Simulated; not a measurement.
# CsZn4As3, r2SCAN: a self-consistent calculation at fixed positions

Program: an electronic-structure code (development build), plane waves with its own PAW datasets. The cell is strained, with displaced atoms. It was generated, and needn't be a real material.

## Input

Lengths are in Å, energies in eV and positions fractional. Keys for the starting density, mixing and convergence are left out.

```yaml
crystal:
  lattice:
    - [4.157243, -0.015785, 0.01071]
    - [-0.015785, 4.154084, -0.005177]
    - [0.027092, -0.013096, 10.505662]
  atoms:
    - { symbol: Cs, position: [0.030903, 0.9585, 0.487775] }
    - { symbol: Zn, position: [0.019454, 0.510868, 0.173606] }
    - { symbol: Zn, position: [0.476772, 0.001318, 0.13677] }
    - { symbol: Zn, position: [0.983446, 0.5094, 0.846126] }
    - { symbol: Zn, position: [0.54186, 0.001792, 0.857253] }
    - { symbol: As, position: [0.526205, 0.476459, 0.284636] }
    - { symbol: As, position: [0.548714, 0.512554, 0.704042] }
    - { symbol: As, position: [0.00599, 0.949408, 0.008419] }
kpoints:
  mp_grid: { grid: [4, 4, 2], shift: [0.0, 0.5, 0.5] }
magnetization:
  spin_polarized: false
scf:
  occupations: { method: cold, width: 0.0114 }
  lower_state_search: "off"
hamiltonian:
  pseudopotentials: { kind: paw }
  xc: r2scan
basis:
  ecutwfc: 500
```

## Result

- Free energy: -33584.9271 eV per cell, -4198.1159 eV per atom (its zero depends on the PAW datasets)
- Energy extrapolated to zero smearing: -33584.9271 eV per cell
- Valence electrons: 102
- k-points at the start of the run: 16
- Spin: not polarised

Electrons near each atom are the smooth valence density's integral over a sphere (radii in Å: Cs 1.40, Zn 1.40, As 1.40). The spheres may overlap, only waves up to 11 Å⁻¹ are summed, and the values aren't ionic charges.

| Atom | Electrons |
|---|---|
| Cs 1 | 6.70 |
| Zn 2 | 11.40 |
| Zn 3 | 11.35 |
| Zn 4 | 11.29 |
| Zn 5 | 11.22 |
| As 6 | 14.25 |
| As 7 | 14.12 |
| As 8 | 14.34 |

Long-wave Fourier components of the smooth valence density, as its integral over the cell times exp(-iG·r), in electrons:

| h k l | d, Å | Re | Im |
|---|---|---|---|
| 0 0 1 | 10.505 | 25.8 | -2.08 |
| 0 0 2 | 5.253 | -17.5 | -1.01 |
| 1 0 0 | 4.157 | -6.38 | 5.18 |
| 0 1 0 | 4.154 | -7.85 | 5.23 |
| 1 0 1 | 3.872 | 4.40 | -1.30 |
| 0 1 -1 | 3.866 | 17.1 | 3.09 |
| 0 1 1 | 3.860 | 12.7 | 3.16 |
| 1 0 -1 | 3.859 | 17.2 | 0.64 |
| 0 0 3 | 3.502 | -11.3 | 1.40 |
| 1 0 2 | 3.268 | 23.0 | -3.55 |
| 0 1 -2 | 3.262 | 35.4 | 4.79 |
| 0 1 2 | 3.254 | 38.0 | 4.05 |
| 1 0 -2 | 3.252 | 31.2 | -7.19 |
| 1 -1 0 | 2.950 | -1.68 | -10.2 |

This state isn't known to be the ground state.
